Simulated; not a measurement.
# BOCNAlF5, r2SCAN: a self-consistent calculation at fixed positions

Program: an electronic-structure code (development build), plane waves with its own PAW datasets. The system is an isolated atom, molecule or cluster in a periodic box.

## Input

Lengths are in Å, energies in eV and positions fractional. Keys for the starting density, mixing and convergence are left out.

```yaml
crystal:
  lattice:
    - [13.777151, 0.0, 0.0]
    - [0.0, 13.008956, 0.0]
    - [0.0, 0.0, 15.077024]
  atoms:
    - { symbol: B, position: [0.604126982, 0.429913779, 0.476819334] }
    - { symbol: O, position: [0.647957911, 0.488068036, 0.391588432] }
    - { symbol: C, position: [0.616722287, 0.579374756, 0.394005137] }
    - { symbol: "N", position: [0.576684562, 0.38936789, 0.5567162] }
    - { symbol: Al, position: [0.434021941, 0.394765281, 0.579038051] }
    - { symbol: F, position: [0.653634453, 0.63109805, 0.316503485] }
    - { symbol: F, position: [0.6512874, 0.63318113, 0.451090549] }
    - { symbol: F, position: [0.523347424, 0.600328076, 0.388164896] }
    - { symbol: F, position: [0.389790491, 0.407297432, 0.683496515] }
    - { symbol: F, position: [0.346365547, 0.36681887, 0.485436967] }
kpoints:
  mp_grid: { grid: [1, 1, 1], shift: [0.0, 0.0, 0.0] }
magnetization:
  spin_polarized: false
scf:
  occupations: { method: fermi_dirac }
  lower_state_search: "off"
hamiltonian:
  pseudopotentials: { kind: paw }
  xc: r2scan
basis:
  ecutwfc: 500
```

## Result

- Free energy: -5948.6373 eV per cell, -594.8637 eV per atom (its zero depends on the PAW datasets)
- Energy extrapolated to zero smearing: -5948.6373 eV per cell
- Valence electrons: 56
- k-points at the start of the run: 1
- Spin: not polarised

Electrons near each atom are the smooth valence density's integral over a sphere (radii in Å: B 1.15, O 0.95, C 1.06, N 1.02, Al 1.40, F 0.96). The spheres may overlap, only waves up to 11 Å⁻¹ are summed, and the values aren't ionic charges.

| Atom | Electrons |
|---|---|
| B 1 | 3.35 |
| O 2 | 6.03 |
| C 3 | 6.87 |
| N 4 | 4.95 |
| Al 5 | 2.83 |
| F 6 | 6.83 |
| F 7 | 7.08 |
| F 8 | 6.92 |
| F 9 | 6.74 |
| F 10 | 6.67 |

Long-wave Fourier components of the smooth valence density, as its integral over the cell times exp(-iG·r), in electrons:

| h k l | d, Å | Re | Im |
|---|---|---|---|
| 0 0 1 | 15.077 | -41.8 | -10.8 |
| 1 0 0 | 13.777 | -39.4 | 12.4 |
| 0 1 0 | 13.009 | -43.0 | 0.73 |
| 1 0 1 | 10.171 | 44.8 | -2.97 |
| 1 0 -1 | 10.171 | 14.1 | -15.7 |
| 0 1 1 | 9.849 | 46.1 | 9.18 |
| 0 1 -1 | 9.849 | 17.7 | -7.17 |
| 1 1 0 | 9.459 | 15.6 | -10.1 |
| 1 -1 0 | 9.459 | 45.3 | -10.0 |
| 1 1 1 | 8.012 | -35.0 | 6.57 |
| 1 1 -1 | 8.012 | 10.2 | 7.76 |
| 1 -1 1 | 8.012 | -34.6 | -0.39 |
| 1 -1 -1 | 8.012 | -31.2 | 17.9 |
| 0 0 2 | 7.538 | 13.1 | 16.7 |

This state isn't known to be the ground state.
